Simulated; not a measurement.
# Sn2Lu2Au2, PBE: a self-consistent calculation at fixed positions

Program: an electronic-structure code (development build), plane waves with its own PAW datasets. The cell is strained, with displaced atoms. It was generated, and needn't be a real material.

## Input

Lengths are in Å, energies in eV and positions fractional. Keys for the starting density, mixing and convergence are left out.

```yaml
crystal:
  lattice:
    - [-3.327548, 6.607505, 3.364518]
    - [3.341876, 0.025113, 3.328621]
    - [3.317119, 3.273604, 0.04987]
  atoms:
    - { symbol: Sn, position: [0.997411, 0.999667, 0.008381] }
    - { symbol: Sn, position: [0.501849, 0.502963, 0.997639] }
    - { symbol: Lu, position: [0.250293, 0.759632, 0.483225] }
    - { symbol: Lu, position: [0.753733, 0.245869, 0.496201] }
    - { symbol: Au, position: [0.125806, 0.36449, 0.253518] }
    - { symbol: Au, position: [0.625058, 0.866605, 0.240788] }
kpoints:
  mp_grid: { grid: [3, 5, 5], shift: [0.5, 0.0, 0.5] }
magnetization:
  spin_polarized: false
scf:
  occupations: { method: fermi_dirac }
  lower_state_search: "off"
hamiltonian:
  pseudopotentials: { kind: paw }
  xc: pbe
basis:
  ecutwfc: 420
```

## Result

- Free energy: -67816.5923 eV per cell, -11302.7654 eV per atom (its zero depends on the PAW datasets)
- Energy extrapolated to zero smearing: -67816.5847 eV per cell
- Valence electrons: 116
- k-points at the start of the run: 38
- Spin: not polarised

Electrons near each atom are the smooth valence density's integral over a sphere (radii in Å: Sn 1.40, Lu 1.40, Au 1.40). The spheres may overlap, only waves up to 11 Å⁻¹ are summed, and the values aren't ionic charges.

| Atom | Electrons |
|---|---|
| Sn 1 | 12.32 |
| Sn 2 | 12.31 |
| Lu 3 | 22.88 |
| Lu 4 | 22.89 |
| Au 5 | 18.05 |
| Au 6 | 18.05 |

Long-wave Fourier components of the smooth valence density, as the integral over the cell of the density times exp(-iG·r), in electrons:

| h k l | d, Å | Re | Im |
|---|---|---|---|
| 1 0 0 | 7.678 | 0.44 | 0.29 |
| 0 1 1 | 4.017 | 0.52 | 0.26 |
| 0 1 0 | 3.982 | 1.85 | 0.04 |
| 1 0 1 | 3.935 | -2.90 | 0.34 |
| 1 1 1 | 3.850 | -21.2 | 26.2 |
| 2 0 0 | 3.839 | -19.3 | -27.0 |
| 1 -1 0 | 3.811 | -17.3 | 27.9 |
| 0 0 1 | 3.773 | -18.5 | -30.6 |
| 1 -1 -1 | 3.326 | 28.6 | 0.39 |
| 1 1 0 | 3.312 | 28.5 | -2.62 |
| 2 0 1 | 3.282 | 28.3 | 0.85 |
| 2 1 1 | 3.059 | 0.02 | -0.54 |
| 2 -1 0 | 3.034 | -2.07 | 0.09 |
| 1 0 -1 | 3.018 | 0.41 | 1.36 |

This state isn't known to be the ground state.
